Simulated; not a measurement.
# OH2, RPBE: a self-consistent calculation at fixed positions

Program: an electronic-structure code (development build), plane waves with its own PAW datasets. The system is an isolated atom, molecule or cluster in a periodic box.

## Input

Lengths are in Å, energies in eV and positions fractional. Keys for the starting density, mixing and convergence are left out.

```yaml
crystal:
  lattice:
    - [10.426008, 0.0, 0.0]
    - [0.0, 10.150644, 0.0]
    - [0.0, 0.0, 10.251574]
  atoms:
    - { symbol: O, position: [0.521024292, 0.4824582, 0.546742892] }
    - { symbol: H, position: [0.554326179, 0.457763957, 0.453257108] }
    - { symbol: H, position: [0.445673821, 0.542236043, 0.534922757] }
kpoints:
  mp_grid: { grid: [1, 1, 1], shift: [0.0, 0.0, 0.0] }
magnetization:
  spin_polarized: false
scf:
  occupations: { method: fermi_dirac, width: 0.0676 }
  lower_state_search: "off"
hamiltonian:
  pseudopotentials: { kind: paw }
  xc: rpbe
basis:
  ecutwfc: 420
```

## Result

- Free energy: -601.2218 eV per cell, -200.4073 eV per atom (its zero depends on the PAW datasets)
- Energy extrapolated to zero smearing: -601.2218 eV per cell
- Valence electrons: 8
- k-points at the start of the run: 1
- Spin: not polarised

Electrons near each atom are the smooth valence density's integral over a sphere (radii in Å: O 0.95, H 0.66). The spheres may overlap, only waves up to 11 Å⁻¹ are summed, and the values aren't ionic charges.

| Atom | Electrons |
|---|---|
| O 1 | 5.85 |
| H 2 | 0.86 |
| H 3 | 0.97 |

Long-wave Fourier components of the smooth valence density, as its integral over the cell times exp(-iG·r), in electrons:

| h k l | d, Å | Re | Im |
|---|---|---|---|
| 1 0 0 | 10.426 | -7.61 | 0.84 |
| 0 0 1 | 10.252 | -7.42 | 1.80 |
| 0 1 0 | 10.151 | -7.62 | -0.70 |
| 1 0 1 | 7.310 | 6.91 | -2.50 |
| 1 0 -1 | 7.310 | 7.20 | 0.95 |
| 1 1 0 | 7.273 | 7.41 | -0.13 |
| 1 -1 0 | 7.273 | 7.10 | -1.48 |
| 0 1 1 | 7.213 | 7.20 | -1.08 |
| 0 1 -1 | 7.213 | 6.95 | 2.37 |
| 1 1 1 | 5.932 | -6.87 | 1.79 |
| 1 1 -1 | 5.932 | -6.90 | -1.54 |
| 1 -1 1 | 5.932 | -6.32 | 3.00 |
| 1 -1 -1 | 5.932 | -6.85 | -0.27 |
| 2 0 0 | 5.213 | 6.56 | -1.51 |

This state isn't known to be the ground state.
